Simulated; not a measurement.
# F8Cs2As2, LDA with spin-orbit coupling: a self-consistent calculation at fixed positions

Program: an electronic-structure code (development build), plane waves with its own PAW datasets. The cell is strained, with displaced atoms. It was generated, and needn't be a real material.

## Input

Lengths are in Å, energies in eV and positions fractional. Keys for the starting density, mixing and convergence are left out.

```yaml
crystal:
  lattice:
    - [6.481164, 0.01141, -0.040038]
    - [0.008427, 4.867442, -0.059516]
    - [-3.162581, -0.101718, 7.87002]
  atoms:
    - { symbol: F, position: [0.54032, 0.945744, 0.713453] }
    - { symbol: F, position: [0.444162, 0.479544, 0.289529] }
    - { symbol: Cs, position: [0.116765, 0.789848, 0.795282] }
    - { symbol: Cs, position: [0.904467, 0.280947, 0.221647] }
    - { symbol: F, position: [0.487464, 0.369847, 0.873669] }
    - { symbol: F, position: [0.480205, 0.870653, 0.119992] }
    - { symbol: As, position: [0.532512, 0.312617, 0.690688] }
    - { symbol: As, position: [0.475395, 0.806207, 0.312142] }
    - { symbol: F, position: [0.84206, 0.300565, 0.823921] }
    - { symbol: F, position: [0.171305, 0.785117, 0.162819] }
    - { symbol: F, position: [0.242309, 0.29249, 0.589044] }
    - { symbol: F, position: [0.751607, 0.758116, 0.40557] }
kpoints:
  mp_grid: { grid: [3, 4, 3], shift: [0.0, 0.0, 0.0] }
magnetization:
  noncollinear: true
  spin_orbit: true
scf:
  occupations: { method: fermi_dirac }
hamiltonian:
  pseudopotentials: { kind: paw_fr }
  xc: lda
basis:
  ecutwfc: 420
```

## Result

- Free energy: -26920.5904 eV per cell, -2243.3825 eV per atom (its zero depends on the PAW datasets)
- Energy extrapolated to zero smearing: -26920.5904 eV per cell
- Valence electrons: 104
- k-points at the start of the run: 19
- Spin: spinor wavefunctions, with every site's spin moment under 0.01 μB

Electrons near each atom are the smooth valence density's integral over a sphere (radii in Å: F 0.96, Cs 1.40, As 1.40). The spheres may overlap, only waves up to 11 Å⁻¹ are summed, and the values aren't ionic charges.

| Atom | Electrons |
|---|---|
| F 1 | 6.71 |
| F 2 | 6.87 |
| Cs 3 | 6.67 |
| Cs 4 | 6.66 |
| F 5 | 6.77 |
| F 6 | 6.81 |
| As 7 | 15.72 |
| As 8 | 16.94 |
| F 9 | 6.70 |
| F 10 | 6.72 |
| F 11 | 6.76 |
| F 12 | 6.81 |

Long-wave Fourier components of the smooth valence density, as its integral over the cell times exp(-iG·r), in electrons:

| h k l | d, Å | Re | Im |
|---|---|---|---|
| 0 0 1 | 7.849 | -5.17 | 0.25 |
| 1 0 0 | 5.999 | -34.0 | -2.34 |
| 1 0 -1 | 5.983 | 11.9 | -1.64 |
| 0 1 0 | 4.866 | -2.33 | 1.84 |
| 0 1 -1 | 4.182 | -29.9 | 4.71 |
| 0 1 1 | 4.091 | 32.8 | -3.61 |
| 1 0 1 | 4.079 | 2.62 | -1.91 |
| 1 0 -2 | 4.064 | 29.7 | -0.72 |
| 0 0 2 | 3.924 | -36.4 | 0.98 |
| 1 1 -1 | 3.799 | 38.0 | -5.17 |
| 1 -1 0 | 3.790 | -6.62 | 2.04 |
| 1 1 0 | 3.768 | 6.63 | -2.71 |
| 1 -1 -1 | 3.752 | -38.7 | -6.86 |
| 2 0 -1 | 3.241 | -5.81 | 1.00 |

This state isn't known to be the ground state.
